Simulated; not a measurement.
# Cs2Zr2Cu2Se6, r2SCAN: a self-consistent calculation at fixed positions

Program: an electronic-structure code (development build), plane waves with its own PAW datasets. The cell is disordered. It was generated, and needn't be a real material.

## Input

Lengths are in Å, energies in eV and positions fractional. Keys for the starting density, mixing and convergence are left out.

```yaml
crystal:
  lattice:
    - [6.564998, 0.629034, 0.375671]
    - [-0.984255, 6.328983, 0.394851]
    - [0.366618, -0.832543, 7.95863]
  atoms:
    - { symbol: Cs, position: [0.699454, 0.348279, 0.698022] }
    - { symbol: Cs, position: [0.193305, 0.649564, 0.942329] }
    - { symbol: Zr, position: [0.782756, 0.659955, 0.270224] }
    - { symbol: Zr, position: [0.122007, 0.283963, 0.278738] }
    - { symbol: Cu, position: [0.415265, 0.890266, 0.610017] }
    - { symbol: Cu, position: [0.191538, 0.220761, 0.6898] }
    - { symbol: Se, position: [0.361884, 0.753493, 0.306817] }
    - { symbol: Se, position: [0.495068, 0.135409, 0.36137] }
    - { symbol: Se, position: [0.759993, 0.234438, 0.123948] }
    - { symbol: Se, position: [0.757749, 0.89223, 0.941813] }
    - { symbol: Se, position: [0.133996, 0.590184, 0.544369] }
    - { symbol: Se, position: [0.422987, 0.093138, 0.047059] }
kpoints:
  mp_grid: { grid: [3, 3, 3], shift: [0.5, 0.5, 0.0] }
magnetization:
  spin_polarized: false
scf:
  occupations: { method: fermi_dirac }
  lower_state_search: "off"
hamiltonian:
  pseudopotentials: { kind: paw }
  xc: r2scan
basis:
  ecutwfc: 500
```

## Result

- Free energy: -65890.2387 eV per cell, -5490.8532 eV per atom (its zero depends on the PAW datasets)
- Energy extrapolated to zero smearing: -65890.0975 eV per cell
- Valence electrons: 176
- k-points at the start of the run: 14
- Spin: not polarised

Electrons near each atom are the smooth valence density's integral over a sphere (radii in Å: Cs 1.40, Zr 1.40, Cu 1.40, Se 1.40). The spheres may overlap, only waves up to 11 Å⁻¹ are summed, and the values aren't ionic charges.

| Atom | Electrons |
|---|---|
| Cs 1 | 6.70 |
| Cs 2 | 6.74 |
| Zr 3 | 9.72 |
| Zr 4 | 9.81 |
| Cu 5 | 18.27 |
| Cu 6 | 18.13 |
| Se 7 | 15.07 |
| Se 8 | 15.13 |
| Se 9 | 15.18 |
| Se 10 | 15.01 |
| Se 11 | 15.05 |
| Se 12 | 15.12 |

Long-wave Fourier components of the smooth valence density, as its integral over the cell times exp(-iG·r), in electrons:

| h k l | d, Å | Re | Im |
|---|---|---|---|
| 0 0 1 | 7.969 | -9.50 | -13.5 |
| 1 0 0 | 6.569 | -25.0 | -23.0 |
| 0 1 0 | 6.401 | 24.1 | -9.53 |
| 1 0 1 | 5.308 | 18.2 | 48.1 |
| 0 1 -1 | 5.100 | 16.4 | -12.6 |
| 0 1 1 | 4.888 | 12.9 | -6.77 |
| 1 0 -1 | 4.859 | -12.2 | 24.1 |
| 1 -1 0 | 4.706 | -40.7 | 6.19 |
| 1 1 0 | 4.472 | -35.8 | -2.67 |
| 1 -1 1 | 4.234 | 9.37 | 15.5 |
| 0 0 2 | 3.984 | -4.26 | -19.4 |
| 1 1 1 | 3.952 | 9.79 | 7.18 |
| 1 -1 -1 | 3.891 | 21.4 | -18.1 |
| 1 1 -1 | 3.850 | 3.19 | 24.5 |

This state isn't known to be the ground state.
